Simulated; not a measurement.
# WF3K, PBE with spin-orbit coupling: a self-consistent calculation at fixed positions

Program: an electronic-structure code (development build), plane waves with its own PAW datasets. The cell is a known structure type with other elements put in, then strained and with its atoms displaced. It was generated, and needn't be a real material.

## Input

Lengths are in Å, energies in eV and positions fractional. Keys for the starting density, mixing and convergence are left out.

```yaml
crystal:
  lattice:
    - [4.16168, -0.028877, 0.025119]
    - [-0.028877, 4.098362, 0.016923]
    - [0.025119, 0.016923, 4.143646]
  atoms:
    - { symbol: W, position: [0.503547, 0.408726, 0.443248], spin: 1, spin_axis: [0.00606, 0.00408, 0.99997] }
    - { symbol: F, position: [0.480692, 0.453358, 0.961919] }
    - { symbol: F, position: [0.020929, 0.485236, 0.479055] }
    - { symbol: F, position: [0.529873, 0.017251, 0.560561] }
    - { symbol: K, position: [0.021905, 0.005365, 0.965991] }
kpoints:
  mp_grid: { grid: [4, 5, 4], shift: [0.5, 0.5, 0.0] }
magnetization:
  noncollinear: true
  spin_orbit: true
scf:
  occupations: { method: fermi_dirac }
hamiltonian:
  pseudopotentials: { kind: paw_fr }
  xc: pbe
basis:
  ecutwfc: 420
```

## Result

- Free energy: -14368.6377 eV per cell, -2873.7275 eV per atom (its zero depends on the PAW datasets)
- Energy extrapolated to zero smearing: -14368.6012 eV per cell
- Valence electrons: 44
- k-points at the start of the run: 80
- Spin: spinor wavefunctions
- Total spin moment of the cell: about (-0.1, 0.6, 2.1) μB

Electrons near each atom are the smooth valence density's integral over a sphere (radii in Å: W 1.40, F 0.96, K 1.40). The spheres may overlap, only waves up to 11 Å⁻¹ are summed, and the values aren't ionic charges. The spin moments are the program's own, under a smooth weight round each atom that overlaps its neighbours', so an atom can show some of a neighbour's spin and they needn't add up to the total.

| Atom | Electrons | Spin moment (x, y, z), μB |
|---|---|---|
| W 1 | 13.48 | -0.04, 0.33, 1.19 |
| F 2 | 6.78 | -0.01, 0.06, 0.21 |
| F 3 | 6.75 | -0.01, 0.06, 0.21 |
| F 4 | 6.97 | -0.01, 0.10, 0.36 |
| K 5 | 7.91 | 0.00, 0.01, 0.02 |

Long-wave Fourier components of the smooth valence density, as its integral over the cell times exp(-iG·r), in electrons:

| h k l | d, Å | Re | Im |
|---|---|---|---|
| 1 0 0 | 4.161 | -9.45 | -1.05 |
| 0 0 1 | 4.143 | -8.67 | 0.87 |
| 0 1 0 | 4.098 | -7.73 | -8.51 |
| 1 0 1 | 2.954 | 5.92 | -2.05 |
| 1 -1 0 | 2.941 | 5.68 | -3.97 |
| 0 1 1 | 2.926 | 4.89 | 7.59 |
| 1 0 -1 | 2.918 | 5.98 | -1.28 |
| 0 1 -1 | 2.901 | 6.78 | -1.58 |
| 1 1 0 | 2.900 | 5.24 | 6.84 |
| 1 -1 1 | 2.401 | 11.9 | -0.43 |
| 1 -1 -1 | 2.395 | 13.8 | 1.20 |
| 1 1 1 | 2.392 | 12.7 | -3.81 |
| 1 1 -1 | 2.360 | 12.0 | -2.14 |
| 2 0 0 | 2.081 | 19.1 | -2.68 |

This state isn't known to be the ground state.
